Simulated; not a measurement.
# Sc3Ag3Sn3, PBE0: a self-consistent calculation at fixed positions

Program: an electronic-structure code (development build), plane waves with its own PAW datasets. The cell matches entry 4307156 of the Crystallography Open Database, at 1.024 times its volume per atom.

## Input

Lengths are in Å, energies in eV and positions fractional. Keys for the starting density, mixing and convergence are left out.

```yaml
crystal:
  lattice:
    - [3.569133, 6.181918, 0.0]
    - [-3.569133, 6.181918, 0.0]
    - [0.0, 0.0, 4.373473]
  atoms:
    - { symbol: Sc, position: [0.5618, 0.4382, 0.5] }
    - { symbol: Sc, position: [0.4382, 0.0, 0.5] }
    - { symbol: Sc, position: [0.0, 0.5618, 0.5] }
    - { symbol: Ag, position: [0.2434, 0.7566, 0.0] }
    - { symbol: Ag, position: [0.7566, 0.0, 0.0] }
    - { symbol: Ag, position: [0.0, 0.2434, 0.0] }
    - { symbol: Sn, position: [0.6667, 0.6666, 0.0] }
    - { symbol: Sn, position: [0.3333, 0.3334, 0.0] }
    - { symbol: Sn, position: [0.0, 0.0, 0.5] }
kpoints:
  mp_grid: { grid: [2, 2, 3], shift: [0, 0, 0] }
magnetization:
  spin_polarized: false
scf:
  occupations: { method: fermi_dirac, width: 0.0108 }
hamiltonian:
  pseudopotentials: { kind: paw }
  xc: pbe0
basis:
  ecutwfc: 420
```

## Result

The hybrid ran on the mesh above. Its free energy and density were then corrected to a 3×3×4 mesh, by adding the change that a PBE run showed between the two meshes.

- Free energy: -47275.5514 eV per cell, -5252.8390 eV per atom (its zero depends on the PAW datasets)
- Valence electrons: 132
- k-points at the start of the run: 6
- Spin: not polarised

Electrons near each atom are the smooth valence density's integral over a sphere (radii in Å: Sc 1.40, Ag 1.40, Sn 1.40). The spheres may overlap, only waves up to 11 Å⁻¹ are summed, and the values aren't ionic charges.

| Atom | Electrons |
|---|---|
| Sc 1 | 9.30 |
| Sc 2 | 9.31 |
| Sc 3 | 9.30 |
| Ag 4 | 18.20 |
| Ag 5 | 18.20 |
| Ag 6 | 18.20 |
| Sn 7 | 12.48 |
| Sn 8 | 12.48 |
| Sn 9 | 12.39 |

Long-wave Fourier components of the smooth valence density, as its integral over the cell times exp(-iG·r), in electrons:

| h k l | d, Å | Re | Im |
|---|---|---|---|
| 0 1 0 | 6.182 | 10.6 | 0.00 |
| 1 0 0 | 6.182 | 10.6 | 0.00 |
| 1 1 0 | 6.182 | 10.6 | 0.00 |
| 0 0 1 | 4.373 | 33.0 | 0.00 |
| 0 1 1 | 3.570 | 2.57 | 0.00 |
| 0 1 -1 | 3.570 | 2.57 | 0.00 |
| 1 0 1 | 3.570 | 2.61 | 0.00 |
| 1 0 -1 | 3.570 | 2.61 | 0.00 |
| 1 1 1 | 3.570 | 2.61 | 0.00 |
| 1 1 -1 | 3.570 | 2.61 | 0.00 |
| 1 -1 0 | 3.569 | 7.20 | 16.7 |
| 1 2 0 | 3.569 | 7.20 | 16.7 |
| 2 1 0 | 3.569 | 7.18 | -16.7 |
| 0 2 0 | 3.091 | 2.47 | 0.00 |

This state isn't known to be the ground state.
